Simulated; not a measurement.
# Te2F12Pb2, r2SCAN: a self-consistent calculation at fixed positions

Program: an electronic-structure code (development build), plane waves with its own PAW datasets. The cell is a known structure type with other elements put in, at an estimated volume. It was generated, and needn't be a real material.

## Input

Lengths are in Å, energies in eV and positions fractional. Keys for the starting density, mixing and convergence are left out.

```yaml
crystal:
  lattice:
    - [5.186652, 0.0, 0.0]
    - [0.0, 5.186652, 0.0]
    - [0.0, 0.0, 8.919847]
  atoms:
    - { symbol: Te, position: [0.0, 0.0, 0.0] }
    - { symbol: Te, position: [0.0, 0.0, 0.5] }
    - { symbol: F, position: [0.196, 0.196, 0.25] }
    - { symbol: F, position: [0.804, 0.196, 0.75] }
    - { symbol: F, position: [0.804, 0.804, 0.25] }
    - { symbol: F, position: [0.196, 0.804, 0.75] }
    - { symbol: F, position: [0.804, 0.804, 0.75] }
    - { symbol: F, position: [0.196, 0.804, 0.25] }
    - { symbol: F, position: [0.196, 0.196, 0.75] }
    - { symbol: F, position: [0.804, 0.196, 0.25] }
    - { symbol: F, position: [0.0, 0.5, 0.5] }
    - { symbol: F, position: [0.5, 0.0, 0.0] }
    - { symbol: F, position: [0.5, 0.5, 0.0] }
    - { symbol: F, position: [0.5, 0.5, 0.5] }
    - { symbol: Pb, position: [0.5, 0.5, 0.25] }
    - { symbol: Pb, position: [0.5, 0.5, 0.75] }
kpoints:
  mp_grid: { grid: [4, 4, 2], shift: [0.5, 0.5, 0.5] }
magnetization:
  spin_polarized: false
scf:
  occupations: { method: fermi_dirac, width: 0.021 }
  lower_state_search: "off"
hamiltonian:
  pseudopotentials: { kind: paw }
  xc: r2scan
basis:
  ecutwfc: 500
```

## Result

- Free energy: -47534.6512 eV per cell, -2970.9157 eV per atom (its zero depends on the PAW datasets)
- Energy extrapolated to zero smearing: -47534.6460 eV per cell
- Valence electrons: 144
- k-points at the start of the run: 3
- Spin: not polarised

Electrons near each atom are the smooth valence density's integral over a sphere (radii in Å: Te 1.40, F 0.96, Pb 1.40). The spheres may overlap, only waves up to 11 Å⁻¹ are summed, and the values aren't ionic charges.

| Atom | Electrons |
|---|---|
| Te 1 | 13.35 |
| Te 2 | 13.35 |
| F 3 | 6.67 |
| F 4 | 6.67 |
| F 5 | 6.67 |
| F 6 | 6.67 |
| F 7 | 6.67 |
| F 8 | 6.67 |
| F 9 | 6.67 |
| F 10 | 6.67 |
| F 11 | 6.60 |
| F 12 | 6.60 |
| F 13 | 6.71 |
| F 14 | 6.71 |
| Pb 15 | 11.79 |
| Pb 16 | 11.79 |

Long-wave Fourier components of the smooth valence density, as its integral over the cell times exp(-iG·r), in electrons:

| h k l | d, Å | Re | Im |
|---|---|---|---|
| 0 1 0 | 5.187 | 7.92 | 0.00 |
| 1 0 0 | 5.187 | 7.92 | 0.00 |
| 0 1 1 | 4.484 | 12.7 | 0.00 |
| 0 1 -1 | 4.484 | 12.7 | 0.00 |
| 1 0 1 | 4.484 | -12.7 | 0.00 |
| 1 0 -1 | 4.484 | -12.7 | 0.00 |
| 0 0 2 | 4.460 | -21.3 | 0.00 |
| 1 1 0 | 3.667 | 43.5 | 0.00 |
| 1 -1 0 | 3.667 | 43.5 | 0.00 |
| 0 1 2 | 3.382 | 9.60 | 0.00 |
| 0 1 -2 | 3.382 | 9.60 | 0.00 |
| 1 0 2 | 3.382 | 9.60 | 0.00 |
| 1 0 -2 | 3.382 | 9.60 | 0.00 |
| 1 1 2 | 2.833 | -0.93 | 0.00 |

This state isn't known to be the ground state.
